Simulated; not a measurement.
# Bi4Au2, PBE: a self-consistent calculation at fixed positions

Program: an electronic-structure code (development build), plane waves with its own PAW datasets. The cell is a known structure type with other elements put in, at an estimated volume, with no exact symmetry. It was generated, and needn't be a real material.

## Input

Lengths are in Å, energies in eV and positions fractional. Keys for the starting density, mixing and convergence are left out.

```yaml
crystal:
  lattice:
    - [-0.05648447, 4.31447205, -0.02465109]
    - [6.71680392, -2.24189597, 0.11198005]
    - [1.20905701, 0.01567172, -5.58741067]
  atoms:
    - { symbol: Bi, position: [0.146089, 0.362208, 0.776588] }
    - { symbol: Bi, position: [0.735499, 0.675754, 0.285508] }
    - { symbol: Bi, position: [0.574898, 0.099862, 0.288776] }
    - { symbol: Bi, position: [0.444513, 0.896054, 0.835304] }
    - { symbol: Au, position: [0.245885, 0.428009, 0.221929] }
    - { symbol: Au, position: [0.837716, 0.555574, 0.802001] }
kpoints:
  mp_grid: { grid: [5, 3, 3], shift: [0.5, 0.0, 0.0] }
magnetization:
  spin_polarized: false
scf:
  occupations: { method: fermi_dirac }
  lower_state_search: "off"
hamiltonian:
  pseudopotentials: { kind: paw }
  xc: pbe
basis:
  ecutwfc: 420
```

## Result

- Free energy: -75880.9972 eV per cell, -12646.8329 eV per atom (its zero depends on the PAW datasets)
- Energy extrapolated to zero smearing: -75880.9502 eV per cell
- Valence electrons: 98
- k-points at the start of the run: 23
- Spin: not polarised

Electrons near each atom are the smooth valence density's integral over a sphere (radii in Å: Bi 1.40, Au 1.40). The spheres may overlap, only waves up to 11 Å⁻¹ are summed, and the values aren't ionic charges.

| Atom | Electrons |
|---|---|
| Bi 1 | 13.23 |
| Bi 2 | 13.03 |
| Bi 3 | 12.79 |
| Bi 4 | 12.78 |
| Au 5 | 18.13 |
| Au 6 | 18.23 |

Long-wave Fourier components of the smooth valence density, as its integral over the cell times exp(-iG·r), in electrons:

| h k l | d, Å | Re | Im |
|---|---|---|---|
| 0 1 0 | 6.556 | -24.8 | 0.33 |
| 0 0 1 | 5.605 | 10.7 | -1.84 |
| 0 1 1 | 4.747 | -10.5 | -1.54 |
| 1 -1 0 | 4.131 | -5.17 | 6.78 |
| 1 0 0 | 4.064 | -5.50 | 1.04 |
| 0 1 -1 | 3.898 | 0.89 | 4.80 |
| 1 -1 -1 | 3.411 | -11.8 | 14.6 |
| 1 0 1 | 3.408 | -0.08 | 8.36 |
| 0 2 0 | 3.278 | 15.9 | 3.54 |
| 1 -1 1 | 3.246 | 4.55 | -10.5 |
| 1 0 -1 | 3.184 | 2.11 | -16.2 |
| 1 -2 0 | 3.113 | -34.8 | -4.06 |
| 0 2 1 | 3.109 | -6.40 | 12.1 |
| 1 1 0 | 3.029 | -37.2 | -0.19 |

This state isn't known to be the ground state.
